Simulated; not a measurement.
# SeO2Yb2, PBE: a self-consistent calculation at fixed positions

Program: an electronic-structure code (development build), plane waves with its own PAW datasets. The cell is strained, with displaced atoms. It was generated, and needn't be a real material.

## Input

Lengths are in Å, energies in eV and positions fractional. Keys for the starting density, mixing and convergence are left out.

```yaml
crystal:
  lattice:
    - [1.86834, 3.264139, 0.002826]
    - [-1.887228, 3.275045, -0.002847]
    - [0.010102, -2.2e-05, 6.690398]
  atoms:
    - { symbol: Se, position: [0.032995, 0.942826, 0.01107] }
    - { symbol: O, position: [0.325782, 0.359042, 0.627744] }
    - { symbol: O, position: [0.644749, 0.69164, 0.374936] }
    - { symbol: Yb, position: [0.313157, 0.323085, 0.308482] }
    - { symbol: Yb, position: [0.655047, 0.666381, 0.703785] }
kpoints:
  mp_grid: { grid: [6, 6, 3], shift: [0.0, 0.5, 0.5] }
magnetization:
  spin_polarized: true
scf:
  occupations: { method: fermi_dirac }
hamiltonian:
  pseudopotentials: { kind: paw }
  xc: pbe
basis:
  ecutwfc: 420
```

## Result

- Free energy: -34201.5930 eV per cell, -6840.3186 eV per atom (its zero depends on the PAW datasets)
- Energy extrapolated to zero smearing: -34201.4204 eV per cell
- Valence electrons: 76
- k-points at the start of the run: 54
- Spin: collinear
- Total spin moment of the cell: about 1.5 μB

Electrons near each atom are the smooth valence density's integral over a sphere (radii in Å: Se 1.40, O 0.95, Yb 1.40). The spheres may overlap, only waves up to 11 Å⁻¹ are summed, and the values aren't ionic charges. The spin moments are the program's own, from other spheres that don't overlap.

| Atom | Electrons | Spin moment, μB |
|---|---|---|
| Se 1 | 15.10 | 0.10 |
| O 2 | 5.76 | 0.06 |
| O 3 | 5.76 | 0.07 |
| Yb 4 | 22.28 | 0.64 |
| Yb 5 | 22.20 | 0.61 |

Long-wave Fourier components of the smooth valence density, as its integral over the cell times exp(-iG·r), in electrons:

| h k l | d, Å | Re | Im |
|---|---|---|---|
| 0 0 1 | 6.690 | -7.38 | -0.42 |
| 0 0 2 | 3.345 | -16.1 | 0.51 |
| 1 1 0 | 3.270 | -11.8 | -0.45 |
| 0 1 0 | 3.265 | -10.3 | 4.31 |
| 1 0 0 | 3.248 | -10.2 | -4.49 |
| 1 1 1 | 2.938 | 39.1 | 4.04 |
| 1 1 -1 | 2.938 | -0.41 | -1.53 |
| 0 1 -1 | 2.937 | 39.3 | 7.10 |
| 0 1 1 | 2.931 | -3.07 | 1.73 |
| 1 0 1 | 2.925 | -2.71 | -3.56 |
| 1 0 -1 | 2.919 | 40.1 | 2.71 |
| 0 1 -2 | 2.340 | 9.78 | 2.84 |
| 1 1 2 | 2.338 | 13.5 | -0.56 |
| 1 1 -2 | 2.338 | 27.5 | 8.32 |

This state isn't known to be the ground state.
